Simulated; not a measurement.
# Zn5Pr, a composed functional: a self-consistent calculation at fixed positions

Program: an electronic-structure code (development build), plane waves with its own PAW datasets. The cell is a known structure type with other elements put in, at an estimated volume. It was generated, and needn't be a real material.

## Input

Lengths are in Å, energies in eV and positions fractional. Keys for the starting density, mixing and convergence are left out.

```yaml
crystal:
  lattice:
    - [2.66603703, 4.61771038, 0.0]
    - [-2.66603703, 4.61771038, 0.0]
    - [0.0, 0.0, 4.50629746]
  atoms:
    - { symbol: Zn, position: [0.5, 0.5, 0.5] }
    - { symbol: Zn, position: [0.5, 0.0, 0.5] }
    - { symbol: Zn, position: [0.0, 0.5, 0.5] }
    - { symbol: Zn, position: [0.3333, 0.3334, 0.0] }
    - { symbol: Zn, position: [0.6666, 0.6667, 0.0] }
    - { symbol: Pr, position: [0.0, 0.0, 0.0] }
kpoints:
  mp_grid: { grid: [4, 4, 4], shift: [0.0, 0.0, 0.0] }
magnetization:
  spin_polarized: false
scf:
  occupations: { method: fermi_dirac }
  lower_state_search: "off"
hamiltonian:
  pseudopotentials: { kind: paw }
  xc: { exchange: slater, correlation: pbe }
basis:
  ecutwfc: 420
```

## Result

- Free energy: -22751.1025 eV per cell, -3791.8504 eV per atom (its zero depends on the PAW datasets)
- Energy extrapolated to zero smearing: -22750.8584 eV per cell
- Valence electrons: 73
- k-points at the start of the run: 21
- Spin: not polarised

Electrons near each atom are the smooth valence density's integral over a sphere (radii in Å: Zn 1.40, Pr 1.40). The spheres may overlap, only waves up to 11 Å⁻¹ are summed, and the values aren't ionic charges.

| Atom | Electrons |
|---|---|
| Zn 1 | 11.31 |
| Zn 2 | 11.30 |
| Zn 3 | 11.30 |
| Zn 4 | 11.33 |
| Zn 5 | 11.33 |
| Pr 6 | 10.35 |

Long-wave Fourier components of the smooth valence density, as its integral over the cell times exp(-iG·r), in electrons:

| h k l | d, Å | Re | Im |
|---|---|---|---|
| 0 1 0 | 4.618 | -11.5 | 0.00 |
| 1 0 0 | 4.618 | -11.5 | 0.00 |
| 1 1 0 | 4.618 | -11.5 | 0.00 |
| 0 0 1 | 4.506 | -1.54 | 0.00 |
| 0 1 1 | 3.225 | 6.06 | 0.00 |
| 0 1 -1 | 3.225 | 6.06 | 0.00 |
| 1 0 1 | 3.225 | 6.06 | 0.00 |
| 1 0 -1 | 3.225 | 6.06 | 0.00 |
| 1 1 1 | 3.225 | 6.06 | 0.00 |
| 1 1 -1 | 3.225 | 6.06 | 0.00 |
| 1 -1 0 | 2.666 | 12.4 | 0.01 |
| 1 2 0 | 2.666 | 12.4 | 0.00 |
| 2 1 0 | 2.666 | 12.4 | 0.00 |
| 0 2 0 | 2.309 | 17.6 | 0.00 |

This state isn't known to be the ground state.
